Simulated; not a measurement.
# Fe4Na4O8, PBE +U: a self-consistent calculation at fixed positions

Program: an electronic-structure code (development build), plane waves with its own PAW datasets. The cell matches entry 1009034 of the Crystallography Open Database, at 0.980 times its volume per atom.

## Input

Lengths are in Å, energies in eV and positions fractional. Keys for the starting density, mixing and convergence are left out.

```yaml
crystal:
  lattice:
    - [5.63443978, 0.0, 0.0]
    - [0.0, 7.08874512, 0.0]
    - [0.0, 0.0, 5.34139329]
  atoms:
    - { symbol: Fe, position: [0.075, 0.128, 0.0], spin: 4.0 }
    - { symbol: Fe, position: [0.925, 0.872, 0.5], spin: 4.0 }
    - { symbol: Fe, position: [0.425, 0.628, 0.5], spin: -4.0 }
    - { symbol: Fe, position: [0.575, 0.372, 0.0], spin: -4.0 }
    - { symbol: Na, position: [0.4, 0.135, 0.5] }
    - { symbol: Na, position: [0.6, 0.865, 0.0] }
    - { symbol: Na, position: [0.1, 0.635, 0.0] }
    - { symbol: Na, position: [0.9, 0.365, 0.5] }
    - { symbol: O, position: [0.05, 0.1, 0.33] }
    - { symbol: O, position: [0.95, 0.9, 0.83] }
    - { symbol: O, position: [0.45, 0.6, 0.83] }
    - { symbol: O, position: [0.55, 0.4, 0.33] }
    - { symbol: O, position: [0.38, 0.125, 0.9] }
    - { symbol: O, position: [0.62, 0.875, 0.4] }
    - { symbol: O, position: [0.12, 0.625, 0.4] }
    - { symbol: O, position: [0.88, 0.375, 0.9] }
kpoints:
  mp_grid: { grid: [3, 3, 4], shift: [0.0, 0.5, 0.5] }
magnetization:
  spin_polarized: true
scf:
  occupations: { method: fermi_dirac }
hamiltonian:
  pseudopotentials: { kind: paw }
  xc: pbe
  hubbard:
    projectors: all-electron-ortho-atomic
    sites: [{ species: Fe, l: d, u: 3.53, j: 0.84 }]
basis:
  ecutwfc: 420
```

## Result

- Free energy: -28404.3681 eV per cell, -1775.2730 eV per atom (its zero depends on the PAW datasets)
- Energy extrapolated to zero smearing: -28404.3681 eV per cell
- Valence electrons: 148
- k-points at the start of the run: 18 (the crystal's symmetry wasn't imposed)
- Spin: collinear
- Total spin moment of the cell: about 0.0 μB

Electrons near each atom are the smooth valence density's integral over a sphere (radii in Å: Fe 1.40, Na 1.40, O 0.95). The spheres may overlap, only waves up to 11 Å⁻¹ are summed, and the values aren't ionic charges. The spin moments are the program's own, from other spheres that don't overlap.

| Atom | Electrons | Spin moment, μB |
|---|---|---|
| Fe 1 | 16.21 | -3.41 |
| Fe 2 | 16.21 | 3.41 |
| Fe 3 | 16.21 | -3.41 |
| Fe 4 | 16.21 | 3.41 |
| Na 5 | 8.61 | 0.00 |
| Na 6 | 8.61 | 0.00 |
| Na 7 | 8.61 | 0.00 |
| Na 8 | 8.61 | 0.00 |
| O 9 | 5.73 | -0.07 |
| O 10 | 5.73 | 0.07 |
| O 11 | 5.73 | -0.07 |
| O 12 | 5.73 | 0.07 |
| O 13 | 5.68 | -0.10 |
| O 14 | 5.68 | 0.10 |
| O 15 | 5.68 | -0.10 |
| O 16 | 5.68 | 0.10 |

Long-wave Fourier components of the smooth valence density, as its integral over the cell times exp(-iG·r), in electrons:

| h k l | d, Å | Re | Im |
|---|---|---|---|
| 1 1 0 | 4.411 | 21.7 | 0.00 |
| 1 -1 0 | 4.411 | 21.7 | 0.00 |
| 0 1 1 | 4.266 | -2.16 | -21.1 |
| 0 1 -1 | 4.266 | 2.16 | -21.1 |
| 0 2 0 | 3.544 | 0.85 | 0.00 |
| 1 1 1 | 3.401 | 1.28 | -9.39 |
| 1 1 -1 | 3.401 | -1.28 | -9.40 |
| 1 -1 1 | 3.401 | 1.28 | -9.39 |
| 1 -1 -1 | 3.401 | -1.28 | -9.40 |
| 1 2 0 | 3.000 | -53.9 | 0.00 |
| 1 -2 0 | 3.000 | 53.9 | 0.00 |
| 2 0 0 | 2.817 | 48.6 | 0.00 |
| 0 0 2 | 2.671 | 63.3 | 30.0 |
| 2 1 0 | 2.618 | -0.09 | 0.00 |

This state isn't known to be the ground state.
